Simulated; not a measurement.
# CrNaSe2, r2SCAN +U with spin-orbit coupling: a self-consistent calculation at fixed positions

Program: an electronic-structure code (development build), plane waves with its own PAW datasets. The cell is a known structure type with other elements put in, then strained and with its atoms displaced. It was generated, and needn't be a real material.

## Input

Lengths are in Å, energies in eV and positions fractional. Keys for the starting density, mixing and convergence are left out.

```yaml
crystal:
  lattice:
    - [-0.01921, -1.935794, 3.212482]
    - [0.997105, -3.62174, -0.009473]
    - [7.249047, -0.077534, -0.090529]
  atoms:
    - { symbol: Cr, position: [0.056732, 0.953298, 0.04045], spin: 3, spin_axis: [0.99986, -0.01069, -0.01249] }
    - { symbol: Na, position: [0.419938, 0.99727, 0.513317] }
    - { symbol: Se, position: [0.28488, 0.466895, 0.800895] }
    - { symbol: Se, position: [0.709429, 0.56893, 0.241873] }
kpoints:
  mp_grid: { grid: [6, 6, 3], shift: [0.5, 0.0, 0.0] }
magnetization:
  noncollinear: true
  spin_orbit: true
scf:
  occupations: { method: cold, width: 0.0105 }
hamiltonian:
  pseudopotentials: { kind: paw_fr }
  xc: r2scan
  hubbard:
    projectors: all-electron-ortho-atomic
    sites: [{ species: Cr, l: d, u_eff: 1.32 }]
basis:
  ecutwfc: 500
```

## Result

- Free energy: -15823.0315 eV per cell, -3955.7579 eV per atom (its zero depends on the PAW datasets)
- Energy extrapolated to zero smearing: -15823.0315 eV per cell
- Valence electrons: 55
- k-points at the start of the run: 108
- Spin: spinor wavefunctions
- Total spin moment of the cell: about (3.0, 0.0, 0.0) μB

Electrons near each atom are the smooth valence density's integral over a sphere (radii in Å: Cr 1.40, Na 1.40, Se 1.40). The spheres may overlap, only waves up to 11 Å⁻¹ are summed, and the values aren't ionic charges. The spin moments are the program's own, under a smooth weight round each atom that overlaps its neighbours', so an atom can show some of a neighbour's spin and they needn't add up to the total.

| Atom | Electrons | Spin moment (x, y, z), μB |
|---|---|---|
| Cr 1 | 13.01 | 2.99, -0.03, -0.04 |
| Na 2 | 8.35 | -0.01, 0.00, 0.00 |
| Se 3 | 15.08 | -0.16, 0.00, 0.00 |
| Se 4 | 15.24 | -0.07, 0.00, 0.00 |

Eigenvalues of the Hubbard occupation matrices (spin and orbital together):

- Cr 1 3d: 0.05 0.06 0.07 0.19 0.25 0.52 0.54 0.98 0.99 0.99

Long-wave Fourier components of the smooth valence density, as the integral over the cell of the density times exp(-iG·r), in electrons:

| h k l | d, Å | Re | Im |
|---|---|---|---|
| 0 0 1 | 6.861 | 9.46 | -3.20 |
| 0 0 2 | 3.430 | -5.66 | -0.18 |
| 0 1 1 | 3.237 | 5.91 | 0.09 |
| 1 0 0 | 3.210 | -2.26 | -6.76 |
| 1 1 0 | 3.203 | 1.87 | -3.87 |
| 1 0 -1 | 3.126 | -7.06 | -0.66 |
| 1 1 1 | 3.098 | -6.52 | 4.95 |
| 0 1 0 | 3.091 | -5.22 | 5.27 |
| 0 1 2 | 2.787 | 34.3 | -10.6 |
| 1 1 -1 | 2.739 | 33.6 | 6.09 |
| 1 0 1 | 2.730 | 31.5 | -4.58 |
| 1 0 -2 | 2.581 | 0.94 | -3.39 |
| 1 1 2 | 2.553 | -3.96 | -4.69 |
| 0 1 -1 | 2.529 | -8.45 | 3.49 |

This state isn't known to be the ground state.
